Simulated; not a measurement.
# Ir4O8Rh2SnV, PBE: a self-consistent calculation at fixed positions

Program: an electronic-structure code (development build), plane waves with its own PAW datasets. The cell is a stack of two films. It was generated, and needn't be a real material.

## Input

Lengths are in Å, energies in eV and positions fractional. Keys for the starting density, mixing and convergence are left out.

```yaml
crystal:
  lattice:
    - [4.519484, -0.000115, -0.001386]
    - [-0.000115, 4.522805, 0.001835]
    - [-0.003165, 0.004191, 10.344792]
  atoms:
    - { symbol: Ir, position: [0.970081, 0.373371, 0.061989], spin: 1.0 }
    - { symbol: Ir, position: [0.936849, 0.388865, 0.411272], spin: 1.0 }
    - { symbol: Ir, position: [0.458305, 0.892545, 0.243612], spin: 1.0 }
    - { symbol: Ir, position: [0.512423, 0.887032, 0.561277], spin: 1.0 }
    - { symbol: O, position: [0.2569, 0.713836, 0.083285] }
    - { symbol: O, position: [0.270368, 0.667852, 0.418135] }
    - { symbol: O, position: [0.201186, 0.139292, 0.240979] }
    - { symbol: O, position: [0.137973, 0.144991, 0.550544] }
    - { symbol: O, position: [0.610118, 0.080378, 0.061242] }
    - { symbol: O, position: [0.620189, 0.025879, 0.414578] }
    - { symbol: O, position: [0.766186, 0.533287, 0.23948] }
    - { symbol: O, position: [0.851944, 0.575517, 0.563501] }
    - { symbol: Rh, position: [0.866691, 0.621118, 0.890521], spin: 1.0 }
    - { symbol: Rh, position: [0.405491, 0.103112, 0.900857], spin: 1.0 }
    - { symbol: Sn, position: [0.847717, 0.148134, 0.731636] }
    - { symbol: V, position: [0.376986, 0.657313, 0.743194], spin: 2.0 }
kpoints:
  mp_grid: { grid: [4, 4, 2], shift: [0.5, 0.5, 0.5] }
magnetization:
  spin_polarized: true
scf:
  occupations: { method: cold, width: 0.0758 }
hamiltonian:
  pseudopotentials: { kind: paw }
  xc: pbe
basis:
  ecutwfc: 420
```

## Result

- Free energy: -74001.8670 eV per cell, -4625.1167 eV per atom (its zero depends on the PAW datasets)
- Energy extrapolated to zero smearing: -74001.8646 eV per cell
- Valence electrons: 177
- k-points at the start of the run: 16
- Spin: collinear
- Total spin moment of the cell: about 0.3 μB

Electrons near each atom are the smooth valence density's integral over a sphere (radii in Å: Ir 1.40, O 0.95, Rh 1.40, Sn 1.40, V 1.40). The spheres may overlap, only waves up to 11 Å⁻¹ are summed, and the values aren't ionic charges. The spin moments are the program's own, from other spheres that don't overlap.

| Atom | Electrons | Spin moment, μB |
|---|---|---|
| Ir 1 | 16.14 | 0.10 |
| Ir 2 | 16.33 | 0.02 |
| Ir 3 | 16.87 | -0.01 |
| Ir 4 | 16.90 | 0.01 |
| O 5 | 5.57 | 0.04 |
| O 6 | 5.63 | 0.01 |
| O 7 | 5.93 | -0.01 |
| O 8 | 5.64 | 0.01 |
| O 9 | 5.63 | 0.03 |
| O 10 | 5.93 | 0.00 |
| O 11 | 5.60 | 0.01 |
| O 12 | 5.70 | 0.01 |
| Rh 13 | 16.52 | 0.04 |
| Rh 14 | 16.31 | 0.01 |
| Sn 15 | 12.35 | 0.00 |
| V 16 | 12.26 | 0.01 |

Long-wave Fourier components of the smooth valence density, as its integral over the cell times exp(-iG·r), in electrons:

| h k l | d, Å | Re | Im |
|---|---|---|---|
| 0 0 1 | 10.345 | 0.83 | 2.09 |
| 0 0 2 | 5.172 | 7.11 | 8.53 |
| 0 1 0 | 4.523 | 5.30 | 1.96 |
| 1 0 0 | 4.519 | -4.36 | 5.95 |
| 0 1 1 | 4.145 | -9.19 | -5.66 |
| 0 1 -1 | 4.143 | -2.27 | -8.67 |
| 1 0 -1 | 4.142 | 9.95 | -0.41 |
| 1 0 1 | 4.141 | -1.18 | -3.68 |
| 0 0 3 | 3.448 | -9.43 | 3.16 |
| 0 1 2 | 3.406 | -3.49 | -15.4 |
| 1 0 -2 | 3.404 | 15.9 | 0.77 |
| 0 1 -2 | 3.403 | -9.15 | -0.67 |
| 1 0 2 | 3.402 | 9.36 | 6.84 |
| 1 -1 0 | 3.197 | -50.6 | 12.1 |

This state isn't known to be the ground state.
